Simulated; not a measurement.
# S4Fe2K2, r2SCAN +U: a self-consistent calculation at fixed positions

Program: an electronic-structure code (development build), plane waves with its own PAW datasets. The cell matches entry 1527168 of the Crystallography Open Database, at 0.986 times its volume per atom.

## Input

Lengths are in Å, energies in eV and positions fractional. Keys for the starting density, mixing and convergence are left out.

```yaml
crystal:
  lattice:
    - [3.50880376, 5.61408601, 0.0]
    - [3.50880376, -5.61408601, 0.0]
    - [2.05699514, 0.0, -4.96602738]
  atoms:
    - { symbol: S, position: [0.306, 0.084, 0.9] }
    - { symbol: S, position: [0.916, 0.694, 0.6] }
    - { symbol: S, position: [0.694, 0.916, 0.1] }
    - { symbol: S, position: [0.084, 0.306, 0.4] }
    - { symbol: Fe, position: [0.992, 0.008, 0.75] }
    - { symbol: Fe, position: [0.008, 0.992, 0.25] }
    - { symbol: K, position: [0.355, 0.645, 0.75] }
    - { symbol: K, position: [0.645, 0.355, 0.25] }
kpoints:
  mp_grid: { grid: [3, 3, 4], shift: [0.0, 0.0, 0.0] }
magnetization:
  spin_polarized: true
scf:
  occupations: { method: fermi_dirac, width: 0.0263 }
hamiltonian:
  pseudopotentials: { kind: paw }
  xc: r2scan
  hubbard:
    projectors: all-electron-ortho-atomic
    sites: [{ species: Fe, l: d, u_eff: 1.02 }]
basis:
  ecutwfc: 500
```

## Result

- Free energy: -15687.1336 eV per cell, -1960.8917 eV per atom (its zero depends on the PAW datasets)
- Energy extrapolated to zero smearing: -15687.1336 eV per cell
- Valence electrons: 74
- k-points at the start of the run: 19 (the crystal's symmetry wasn't imposed)
- Spin: collinear
- Total spin moment of the cell: about 0.0 μB

Electrons near each atom are the smooth valence density's integral over a sphere (radii in Å: S 1.32, Fe 1.40, K 1.40). The spheres may overlap, only waves up to 11 Å⁻¹ are summed, and the values aren't ionic charges. The spin moments are the program's own, from other spheres that don't overlap.

| Atom | Electrons | Spin moment, μB |
|---|---|---|
| S 1 | 5.44 | -0.01 |
| S 2 | 5.44 | -0.01 |
| S 3 | 5.44 | 0.01 |
| S 4 | 5.44 | 0.01 |
| Fe 5 | 15.87 | 3.32 |
| Fe 6 | 15.87 | -3.32 |
| K 7 | 7.81 | 0.00 |
| K 8 | 7.81 | 0.00 |

Long-wave Fourier components of the smooth valence density, as its integral over the cell times exp(-iG·r), in electrons:

| h k l | d, Å | Re | Im |
|---|---|---|---|
| 0 1 0 | 5.615 | 24.5 | 0.00 |
| 1 0 0 | 5.615 | 24.5 | 0.00 |
| 1 -1 0 | 5.614 | 28.0 | 0.00 |
| 0 1 1 | 4.541 | -2.91 | 0.00 |
| 1 0 1 | 4.541 | 2.91 | 0.00 |
| 1 -1 1 | 3.720 | -5.70 | 0.00 |
| 1 -1 -1 | 3.720 | 5.70 | 0.00 |
| 1 1 0 | 3.242 | 25.2 | 0.00 |
| 1 -2 0 | 3.241 | 31.0 | 0.00 |
| 2 -1 0 | 3.241 | 31.0 | 0.00 |
| 0 1 -1 | 3.227 | 14.7 | 0.00 |
| 1 0 -1 | 3.227 | -14.7 | 0.00 |
| 1 -2 -1 | 2.989 | 4.54 | 0.00 |
| 2 -1 1 | 2.989 | -4.54 | 0.00 |

This state isn't known to be the ground state.
